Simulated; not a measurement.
# NaB, HSE06: a self-consistent calculation at fixed positions

Program: an electronic-structure code (development build), plane waves with its own PAW datasets. The cell is a known structure type with other elements put in, at an estimated volume. It was generated, and needn't be a real material.

## Input

Lengths are in Å, energies in eV and positions fractional. Keys for the starting density, mixing and convergence are left out.

```yaml
crystal:
  lattice:
    - [0.0, 2.454438, 2.454438]
    - [2.454438, 0.0, 2.454438]
    - [2.454438, 2.454438, 0.0]
  atoms:
    - { symbol: Na, position: [0.0, 0.0, 0.0] }
    - { symbol: B, position: [0.5, 0.5, 0.5] }
kpoints:
  mp_grid: { grid: [4, 4, 4], shift: [0, 0, 0] }
magnetization:
  spin_polarized: false
scf:
  occupations: { method: fermi_dirac, width: 0.0191 }
hamiltonian:
  pseudopotentials: { kind: paw }
  xc: hse06
basis:
  ecutwfc: 420
```

## Result

The hybrid ran on the mesh above. Its free energy and density were then corrected to a 6×6×6 mesh, by adding the change that a PBE run showed between the two meshes.

- Free energy: -1638.1504 eV per cell, -819.0752 eV per atom (its zero depends on the PAW datasets)
- Valence electrons: 12
- k-points at the start of the run: 8
- Spin: not polarised

Electrons near each atom are the smooth valence density's integral over a sphere (radii in Å: Na 1.40, B 1.15). The spheres may overlap, only waves up to 11 Å⁻¹ are summed, and the values aren't ionic charges.

| Atom | Electrons |
|---|---|
| Na 1 | 8.68 |
| B 2 | 2.17 |

Long-wave Fourier components of the smooth valence density, as its integral over the cell times exp(-iG·r), in electrons:

| h k l | d, Å | Re | Im |
|---|---|---|---|
| 0 0 1 | 2.834 | 5.41 | 0.00 |
| 0 1 0 | 2.834 | 5.41 | 0.00 |
| 1 0 0 | 2.834 | 5.41 | 0.00 |
| 1 1 1 | 2.834 | 5.41 | 0.00 |
| 0 1 1 | 2.454 | 6.80 | 0.00 |
| 1 0 1 | 2.454 | 6.80 | 0.00 |
| 1 1 0 | 2.454 | 6.80 | 0.00 |
| 0 1 -1 | 1.736 | 4.92 | 0.00 |
| 1 0 -1 | 1.736 | 4.92 | 0.00 |
| 1 1 2 | 1.736 | 4.92 | 0.00 |
| 1 2 1 | 1.736 | 4.92 | 0.00 |
| 1 -1 0 | 1.736 | 4.92 | 0.00 |
| 2 1 1 | 1.736 | 4.92 | 0.00 |
| 0 1 2 | 1.480 | 3.89 | 0.00 |

This state isn't known to be the ground state.
